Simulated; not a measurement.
# NaSn2As2, PBE with spin-orbit coupling: a self-consistent calculation at fixed positions

Program: an electronic-structure code (development build), plane waves with its own PAW datasets. The cell is strained, with displaced atoms. It was generated, and needn't be a real material.

## Input

Lengths are in Å, energies in eV and positions fractional. Keys for the starting density, mixing and convergence are left out.

```yaml
crystal:
  lattice:
    - [3.890769, -0.013409, 0.010674]
    - [-1.956997, 3.3614, 0.000377]
    - [-1.924759, 1.140075, 8.951899]
  atoms:
    - { symbol: Na, position: [0.985843, 0.990502, 0.002367] }
    - { symbol: Sn, position: [0.220656, 0.809572, 0.633387] }
    - { symbol: Sn, position: [0.788767, 0.199456, 0.370652] }
    - { symbol: As, position: [0.41746, 0.610206, 0.222813] }
    - { symbol: As, position: [0.613409, 0.420791, 0.774157] }
kpoints:
  mp_grid: { grid: [5, 5, 2], shift: [0.0, 0.5, 0.5] }
magnetization:
  noncollinear: true
  spin_orbit: true
scf:
  occupations: { method: fermi_dirac, width: 0.0319 }
hamiltonian:
  pseudopotentials: { kind: paw_fr }
  xc: pbe
basis:
  ecutwfc: 420
```

## Result

- Free energy: -23252.4728 eV per cell, -4650.4946 eV per atom (its zero depends on the PAW datasets)
- Energy extrapolated to zero smearing: -23252.4705 eV per cell
- Valence electrons: 67
- k-points at the start of the run: 25
- Spin: spinor wavefunctions, with every site's spin moment under 0.01 μB

Electrons near each atom are the smooth valence density's integral over a sphere (radii in Å: Na 1.40, Sn 1.40, As 1.40). The spheres may overlap, only waves up to 11 Å⁻¹ are summed, and the values aren't ionic charges.

| Atom | Electrons |
|---|---|
| Na 1 | 8.29 |
| Sn 2 | 12.38 |
| Sn 3 | 12.35 |
| As 4 | 14.21 |
| As 5 | 14.24 |

Long-wave Fourier components of the smooth valence density, as the integral over the cell of the density times exp(-iG·r), in electrons:

| h k l | d, Å | Re | Im |
|---|---|---|---|
| 0 0 1 | 8.955 | -4.49 | 0.13 |
| 0 0 2 | 4.478 | -17.5 | -0.63 |
| 1 -1 -1 | 3.348 | -8.56 | 0.52 |
| 1 0 0 | 3.332 | -6.89 | 2.22 |
| 0 1 0 | 3.327 | -4.89 | 1.98 |
| 1 -1 0 | 3.276 | -0.46 | 0.22 |
| 0 1 1 | 3.257 | -0.27 | 0.19 |
| 1 0 -1 | 3.251 | 1.08 | 0.00 |
| 1 -1 -2 | 3.013 | 3.58 | 0.87 |
| 1 0 1 | 3.010 | 1.82 | 1.34 |
| 0 1 -1 | 2.997 | 0.32 | 1.86 |
| 0 0 3 | 2.985 | 9.93 | -1.04 |
| 1 -1 1 | 2.862 | 40.8 | 0.07 |
| 0 1 2 | 2.850 | 39.4 | -2.04 |

This state isn't known to be the ground state.
